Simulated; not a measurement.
# N4Be4Ca2, PBE0: a self-consistent calculation at fixed positions

Program: an electronic-structure code (development build), plane waves with its own PAW datasets. The cell is strained, with displaced atoms. It was generated, and needn't be a real material.

## Input

Lengths are in Å, energies in eV and positions fractional. Keys for the starting density, mixing and convergence are left out.

```yaml
crystal:
  lattice:
    - [-2.812802, 2.62362, 3.558895]
    - [2.714726, -2.791124, 3.61502]
    - [2.893518, 2.871839, -3.694304]
  atoms:
    - { symbol: "N", position: [0.324781, 0.845517, 0.175812] }
    - { symbol: "N", position: [0.845068, 0.7082, 0.538895] }
    - { symbol: "N", position: [0.668788, 0.156552, 0.829706] }
    - { symbol: "N", position: [0.176416, 0.323597, 0.480285] }
    - { symbol: Be, position: [0.875288, 0.380284, 0.265169] }
    - { symbol: Be, position: [0.382604, 0.122548, 0.489612] }
    - { symbol: Be, position: [0.14336, 0.60905, 0.754809] }
    - { symbol: Be, position: [0.611719, 0.869364, 0.496416] }
    - { symbol: Ca, position: [0.254945, 0.275992, 0.005243] }
    - { symbol: Ca, position: [0.747656, 0.742349, 0.985554] }
kpoints:
  mp_grid: { grid: [3, 3, 3], shift: [0, 0, 0] }
magnetization:
  spin_polarized: false
scf:
  occupations: { method: fermi_dirac }
hamiltonian:
  pseudopotentials: { kind: paw }
  xc: pbe0
basis:
  ecutwfc: 420
```

## Result

The hybrid ran on the mesh above. Its free energy and density were then corrected to a 4×4×5 mesh, by adding the change that a PBE run showed between the two meshes.

- Free energy: -5553.1511 eV per cell, -555.3151 eV per atom (its zero depends on the PAW datasets)
- Valence electrons: 48
- k-points at the start of the run: 14
- Spin: not polarised

Electrons near each atom are the smooth valence density's integral over a sphere (radii in Å: N 1.02, Be 1.31, Ca 1.40). The spheres may overlap, only waves up to 11 Å⁻¹ are summed, and the values aren't ionic charges.

| Atom | Electrons |
|---|---|
| N 1 | 5.14 |
| N 2 | 5.04 |
| N 3 | 5.05 |
| N 4 | 5.12 |
| Be 5 | 3.42 |
| Be 6 | 4.45 |
| Be 7 | 3.44 |
| Be 8 | 4.43 |
| Ca 9 | 8.46 |
| Ca 10 | 8.46 |

Long-wave Fourier components of the smooth valence density, as the integral over the cell of the density times exp(-iG·r), in electrons:

| h k l | d, Å | Re | Im |
|---|---|---|---|
| 1 0 -1 | 4.473 | 2.60 | 0.15 |
| 0 1 -1 | 4.461 | -0.28 | -0.05 |
| 0 1 0 | 4.359 | 0.24 | 0.38 |
| 1 0 0 | 4.261 | -0.24 | -0.48 |
| 0 0 1 | 3.978 | 7.35 | 0.77 |
| 1 -1 0 | 3.868 | 8.52 | 0.77 |
| 1 1 -1 | 3.583 | 6.79 | 0.66 |
| 1 -1 -1 | 2.803 | 3.10 | -0.42 |
| 1 -1 1 | 2.745 | 3.56 | 0.87 |
| 1 1 -2 | 2.736 | -14.7 | 1.79 |
| 0 2 -1 | 2.648 | -13.1 | 0.75 |
| 2 0 -1 | 2.609 | -12.9 | -0.12 |
| 1 1 0 | 2.594 | -13.6 | 1.63 |
| 1 0 -2 | 2.416 | 6.82 | 0.31 |

This state isn't known to be the ground state.
